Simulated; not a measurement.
# Mg4Bi4Ca2, a composed functional: a self-consistent calculation at fixed positions

Program: an electronic-structure code (development build), plane waves with its own PAW datasets. The cell is a known structure type with other elements put in, at an estimated volume, with no exact symmetry. It was generated, and needn't be a real material.

## Input

Lengths are in Å, energies in eV and positions fractional. Keys for the starting density, mixing and convergence are left out.

```yaml
crystal:
  lattice:
    - [7.26957941, 4.24012951, 0.08497419]
    - [-2.4238816, 4.24132285, -0.0377387]
    - [0.09962346, -0.01323643, 7.98635629]
  atoms:
    - { symbol: Mg, position: [0.150435, 0.501641, 0.615755] }
    - { symbol: Mg, position: [0.684993, 0.991755, 0.624866] }
    - { symbol: Mg, position: [0.319778, 0.016592, 0.380823] }
    - { symbol: Mg, position: [0.85163, 0.510126, 0.355855] }
    - { symbol: Bi, position: [0.174776, 0.541166, 0.253605] }
    - { symbol: Bi, position: [0.667775, 0.9817, 0.236678] }
    - { symbol: Bi, position: [0.3139, 0.00896, 0.725868] }
    - { symbol: Bi, position: [0.824391, 0.517387, 0.76136] }
    - { symbol: Ca, position: [0.99533, 0.012042, 0.99261] }
    - { symbol: Ca, position: [0.498098, 0.483772, 0.006491] }
kpoints:
  mp_grid: { grid: [2, 4, 3], shift: [0.0, 0.0, 0.0] }
magnetization:
  spin_polarized: false
scf:
  occupations: { method: fermi_dirac }
  lower_state_search: "off"
hamiltonian:
  pseudopotentials: { kind: paw }
  xc: { exchange: r2scan, correlation: pbesol }
basis:
  ecutwfc: 500
```

## Result

- Free energy: -61073.6281 eV per cell, -6107.3628 eV per atom (its zero depends on the PAW datasets)
- Energy extrapolated to zero smearing: -61073.6279 eV per cell
- Valence electrons: 120
- k-points at the start of the run: 14
- Spin: not polarised

Electrons near each atom are the smooth valence density's integral over a sphere (radii in Å: Mg 1.40, Bi 1.40, Ca 1.40). The spheres may overlap, only waves up to 11 Å⁻¹ are summed, and the values aren't ionic charges.

| Atom | Electrons |
|---|---|
| Mg 1 | 8.81 |
| Mg 2 | 8.72 |
| Mg 3 | 8.83 |
| Mg 4 | 8.75 |
| Bi 5 | 13.07 |
| Bi 6 | 13.01 |
| Bi 7 | 13.04 |
| Bi 8 | 13.04 |
| Ca 9 | 8.26 |
| Ca 10 | 8.25 |

Long-wave Fourier components of the smooth valence density, as its integral over the cell times exp(-iG·r), in electrons:

| h k l | d, Å | Re | Im |
|---|---|---|---|
| 1 0 0 | 8.414 | 3.64 | -0.50 |
| 0 0 1 | 7.984 | -8.60 | -0.96 |
| 1 0 1 | 5.851 | -2.18 | 6.32 |
| 1 0 -1 | 5.734 | -0.50 | 3.61 |
| 0 1 0 | 4.885 | 0.33 | 3.80 |
| 1 1 0 | 4.241 | -22.9 | 1.76 |
| 1 -1 0 | 4.208 | -19.4 | -2.55 |
| 2 0 0 | 4.207 | -27.1 | -0.63 |
| 0 1 -1 | 4.196 | -4.66 | -2.59 |
| 0 1 1 | 4.138 | 1.09 | 0.41 |
| 0 0 2 | 3.992 | -27.5 | -3.01 |
| 1 -1 1 | 3.759 | 38.3 | 4.82 |
| 2 0 1 | 3.753 | 11.1 | -1.95 |
| 1 1 -1 | 3.751 | 8.01 | 1.03 |

This state isn't known to be the ground state.
